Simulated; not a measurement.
# Si4Rb4, a composed functional: a self-consistent calculation at fixed positions

Program: an electronic-structure code (development build), plane waves with its own PAW datasets. The cell is a known structure type with other elements put in, at an estimated volume. It was generated, and needn't be a real material.

## Input

Lengths are in Å, energies in eV and positions fractional. Keys for the starting density, mixing and convergence are left out.

```yaml
crystal:
  lattice:
    - [9.054304, 0.0, 0.0]
    - [0.0, 4.454002, 0.0]
    - [0.0, 0.0, 6.578478]
  atoms:
    - { symbol: Si, position: [0.038, 0.25, 0.627] }
    - { symbol: Si, position: [0.462, 0.75, 0.127] }
    - { symbol: Si, position: [0.538, 0.25, 0.873] }
    - { symbol: Si, position: [0.962, 0.75, 0.373] }
    - { symbol: Rb, position: [0.1791, 0.25, 0.1169] }
    - { symbol: Rb, position: [0.3209, 0.75, 0.6169] }
    - { symbol: Rb, position: [0.6791, 0.25, 0.3831] }
    - { symbol: Rb, position: [0.8209, 0.75, 0.8831] }
kpoints:
  mp_grid: { grid: [1, 3, 2], shift: [0, 0, 0] }
magnetization:
  spin_polarized: false
scf:
  occupations: { method: methfessel_paxton, width: 0.0627 }
hamiltonian:
  pseudopotentials: { kind: paw }
  xc:
    exchange: pbe
    correlation: pbe
    exx: { coeff: 0.279, omega: 0.117 }
basis:
  ecutwfc: 420
```

## Result

The hybrid ran on the mesh above. Its free energy and density were then corrected to a 2×4×3 mesh, by adding the change that a PBE run showed between the two meshes.

- Free energy: -15621.4280 eV per cell, -1952.6785 eV per atom (its zero depends on the PAW datasets)
- Valence electrons: 52
- k-points at the start of the run: 4
- Spin: not polarised

Electrons near each atom are the smooth valence density's integral over a sphere (radii in Å: Si 1.40, Rb 1.40). The spheres may overlap, only waves up to 11 Å⁻¹ are summed, and the values aren't ionic charges.

| Atom | Electrons |
|---|---|
| Si 1 | 2.89 |
| Si 2 | 2.89 |
| Si 3 | 2.89 |
| Si 4 | 2.89 |
| Rb 5 | 7.50 |
| Rb 6 | 7.50 |
| Rb 7 | 7.50 |
| Rb 8 | 7.50 |

Long-wave Fourier components of the smooth valence density, as its integral over the cell times exp(-iG·r), in electrons:

| h k l | d, Å | Re | Im |
|---|---|---|---|
| 1 0 1 | 5.322 | 1.04 | 0.00 |
| 1 0 -1 | 5.322 | 1.04 | 0.00 |
| 2 0 0 | 4.527 | -6.93 | 0.00 |
| 2 0 1 | 3.729 | -8.61 | 0.00 |
| 2 0 -1 | 3.729 | 8.61 | 0.00 |
| 0 1 1 | 3.688 | -8.96 | 0.00 |
| 0 1 -1 | 3.688 | 8.96 | 0.00 |
| 1 1 1 | 3.416 | -12.2 | 0.00 |
| 1 1 -1 | 3.416 | -12.2 | 0.00 |
| 1 -1 1 | 3.416 | 12.2 | 0.00 |
| 1 -1 -1 | 3.416 | 12.2 | 0.00 |
| 0 0 2 | 3.289 | 1.55 | 0.00 |
| 2 1 0 | 3.175 | -16.4 | 0.00 |
| 2 -1 0 | 3.175 | 16.4 | 0.00 |

This state isn't known to be the ground state.
